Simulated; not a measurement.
# P, PBE: a self-consistent calculation at fixed positions

Program: an electronic-structure code (development build), plane waves with its own PAW datasets. The system is an isolated atom, molecule or cluster in a periodic box.

## Input

Lengths are in Å, energies in eV and positions fractional. Keys for the starting density, mixing and convergence are left out.

```yaml
crystal:
  lattice:
    - [8.202593, 0.0, 0.0]
    - [0.0, 8.202593, 0.0]
    - [0.0, 0.0, 8.202593]
  atoms:
    - { symbol: P, position: [0.5, 0.5, 0.5], spin: 3.0 }
kpoints:
  mp_grid: { grid: [1, 1, 1], shift: [0.0, 0.0, 0.0] }
magnetization:
  spin_polarized: true
scf:
  occupations: { method: fermi_dirac, width: 0.0316 }
hamiltonian:
  pseudopotentials: { kind: paw }
  xc: pbe
basis:
  ecutwfc: 420
```

## Result

- Free energy: -752.1912 eV per cell, -752.1912 eV per atom (its zero depends on the PAW datasets)
- Energy extrapolated to zero smearing: -752.1912 eV per cell
- Valence electrons: 5
- k-points at the start of the run: 1
- Spin: collinear
- Total spin moment of the cell: about 3.0 μB

Electrons near each atom are the smooth valence density's integral over a sphere (radii in Å: P 1.39). The spheres may overlap, only waves up to 11 Å⁻¹ are summed, and the values aren't ionic charges. The spin moments are the program's own, from other spheres that don't overlap.

| Atom | Electrons | Spin moment, μB |
|---|---|---|
| P 1 | 3.73 | 3.00 |

Long-wave Fourier components of the smooth valence density, as its integral over the cell times exp(-iG·r), in electrons:

| h k l | d, Å | Re | Im |
|---|---|---|---|
| 0 0 1 | 8.203 | -4.30 | 0.00 |
| 0 1 0 | 8.203 | -4.30 | 0.00 |
| 1 0 0 | 8.203 | -4.30 | 0.00 |
| 0 1 1 | 5.800 | 3.71 | 0.00 |
| 0 1 -1 | 5.800 | 3.71 | 0.00 |
| 1 0 1 | 5.800 | 3.71 | 0.00 |
| 1 0 -1 | 5.800 | 3.71 | 0.00 |
| 1 1 0 | 5.800 | 3.71 | 0.00 |
| 1 -1 0 | 5.800 | 3.71 | 0.00 |
| 1 1 1 | 4.736 | -3.20 | 0.00 |
| 1 1 -1 | 4.736 | -3.20 | 0.00 |
| 1 -1 1 | 4.736 | -3.20 | 0.00 |
| 1 -1 -1 | 4.736 | -3.20 | 0.00 |
| 0 0 2 | 4.101 | 2.77 | 0.00 |

This state isn't known to be the ground state.
